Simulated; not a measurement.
# In4Ge2Zn2, PBE: a self-consistent calculation at fixed positions

Program: an electronic-structure code (development build), plane waves with its own PAW datasets. The cell is a known structure type with other elements put in, then strained and with its atoms displaced. It was generated, and needn't be a real material.

## Input

Lengths are in Å, energies in eV and positions fractional. Keys for the starting density, mixing and convergence are left out.

```yaml
crystal:
  lattice:
    - [0.042152, 5.815555, 0.025657]
    - [5.801546, 0.042152, 0.015744]
    - [2.906369, 2.903627, -5.677206]
  atoms:
    - { symbol: In, position: [0.385215, 0.387606, 0.759454] }
    - { symbol: In, position: [0.613822, 0.114564, 0.235547] }
    - { symbol: In, position: [0.874176, 0.875061, 0.742736] }
    - { symbol: In, position: [0.150879, 0.604432, 0.254414] }
    - { symbol: Ge, position: [0.494878, 0.504538, 0.984443] }
    - { symbol: Ge, position: [0.267716, 0.750326, 0.487269] }
    - { symbol: Zn, position: [0.991365, 0.983756, 0.009307] }
    - { symbol: Zn, position: [0.741125, 0.257062, 0.502484] }
kpoints:
  mp_grid: { grid: [4, 4, 3], shift: [0.0, 0.5, 0.0] }
magnetization:
  spin_polarized: false
scf:
  occupations: { method: fermi_dirac }
  lower_state_search: "off"
hamiltonian:
  pseudopotentials: { kind: paw }
  xc: pbe
basis:
  ecutwfc: 420
```

## Result

- Free energy: -37614.1460 eV per cell, -4701.7683 eV per atom (its zero depends on the PAW datasets)
- Energy extrapolated to zero smearing: -37614.0781 eV per cell
- Valence electrons: 104
- k-points at the start of the run: 24
- Spin: not polarised

Electrons near each atom are the smooth valence density's integral over a sphere (radii in Å: In 1.40, Ge 1.40, Zn 1.40). The spheres may overlap, only waves up to 11 Å⁻¹ are summed, and the values aren't ionic charges.

| Atom | Electrons |
|---|---|
| In 1 | 11.79 |
| In 2 | 11.71 |
| In 3 | 11.65 |
| In 4 | 11.74 |
| Ge 5 | 13.43 |
| Ge 6 | 13.26 |
| Zn 7 | 11.34 |
| Zn 8 | 11.36 |

Long-wave Fourier components of the smooth valence density, as its integral over the cell times exp(-iG·r), in electrons:

| h k l | d, Å | Re | Im |
|---|---|---|---|
| 0 0 1 | 5.698 | 0.80 | -0.22 |
| 1 0 0 | 5.198 | -5.95 | -2.58 |
| 0 1 0 | 5.181 | -3.17 | 3.20 |
| 1 0 1 | 5.161 | -4.69 | 1.46 |
| 0 1 1 | 5.159 | -1.08 | -3.71 |
| 1 1 1 | 4.137 | -0.13 | 5.50 |
| 1 -1 0 | 4.077 | 0.48 | 3.33 |
| 1 1 0 | 3.364 | 38.6 | 33.2 |
| 1 1 2 | 3.332 | 38.6 | -29.4 |
| 1 -1 -1 | 3.320 | 35.4 | -33.5 |
| 1 -1 1 | 3.312 | 39.7 | 33.3 |
| 1 0 -1 | 3.193 | 1.48 | 2.02 |
| 0 1 -1 | 3.186 | -1.10 | 0.20 |
| 0 1 2 | 3.170 | -2.82 | -3.31 |

This state isn't known to be the ground state.
